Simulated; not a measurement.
# MoKRb2F6, LDA: a self-consistent calculation at fixed positions

Program: an electronic-structure code (development build), plane waves with its own PAW datasets. The cell matches entry 1527539 of the Crystallography Open Database, at 0.971 times its volume per atom.

## Input

Lengths are in Å, energies in eV and positions fractional. Keys for the starting density, mixing and convergence are left out.

```yaml
crystal:
  lattice:
    - [0.0, 4.412323, 4.412323]
    - [4.412323, 0.0, 4.412323]
    - [4.412323, 4.412323, 0.0]
  atoms:
    - { symbol: Mo, position: [0.0, 0.0, 0.0] }
    - { symbol: K, position: [0.5, 0.5, 0.5] }
    - { symbol: Rb, position: [0.25, 0.25, 0.25] }
    - { symbol: Rb, position: [0.75, 0.75, 0.75] }
    - { symbol: F, position: [0.773, 0.227, 0.227] }
    - { symbol: F, position: [0.227, 0.773, 0.227] }
    - { symbol: F, position: [0.227, 0.773, 0.773] }
    - { symbol: F, position: [0.773, 0.227, 0.773] }
    - { symbol: F, position: [0.227, 0.227, 0.773] }
    - { symbol: F, position: [0.773, 0.773, 0.227] }
kpoints:
  mp_grid: { grid: [4, 4, 4], shift: [0.0, 0.0, 0.0] }
magnetization:
  spin_polarized: false
scf:
  occupations: { method: fermi_dirac }
  lower_state_search: "off"
hamiltonian:
  pseudopotentials: { kind: paw }
  xc: lda
basis:
  ecutwfc: 420
```

## Result

- Free energy: -17451.5932 eV per cell, -1745.1593 eV per atom (its zero depends on the PAW datasets)
- Energy extrapolated to zero smearing: -17451.3934 eV per cell
- Valence electrons: 83
- k-points at the start of the run: 8
- Spin: not polarised

Electrons near each atom are the smooth valence density's integral over a sphere (radii in Å: Mo 1.40, K 1.40, Rb 1.40, F 0.96). The spheres may overlap, only waves up to 11 Å⁻¹ are summed, and the values aren't ionic charges.

| Atom | Electrons |
|---|---|
| Mo 1 | 13.16 |
| K 2 | 8.01 |
| Rb 3 | 7.43 |
| Rb 4 | 7.43 |
| F 5 | 6.71 |
| F 6 | 6.71 |
| F 7 | 6.71 |
| F 8 | 6.71 |
| F 9 | 6.71 |
| F 10 | 6.71 |

Long-wave Fourier components of the smooth valence density, as its integral over the cell times exp(-iG·r), in electrons:

| h k l | d, Å | Re | Im |
|---|---|---|---|
| 0 0 1 | 5.095 | 9.49 | 0.00 |
| 0 1 0 | 5.095 | 9.49 | 0.00 |
| 1 0 0 | 5.095 | 9.49 | 0.00 |
| 1 1 1 | 5.095 | 9.49 | 0.00 |
| 0 1 1 | 4.412 | 18.1 | 0.00 |
| 1 0 1 | 4.412 | 18.1 | 0.00 |
| 1 1 0 | 4.412 | 18.1 | 0.00 |
| 0 1 -1 | 3.120 | 11.7 | 0.00 |
| 1 0 -1 | 3.120 | 11.7 | 0.00 |
| 1 1 2 | 3.120 | 11.7 | 0.00 |
| 1 2 1 | 3.120 | 11.7 | 0.00 |
| 1 -1 0 | 3.120 | 11.7 | 0.00 |
| 2 1 1 | 3.120 | 11.7 | 0.00 |
| 0 1 2 | 2.661 | 0.90 | 0.00 |

This state isn't known to be the ground state.
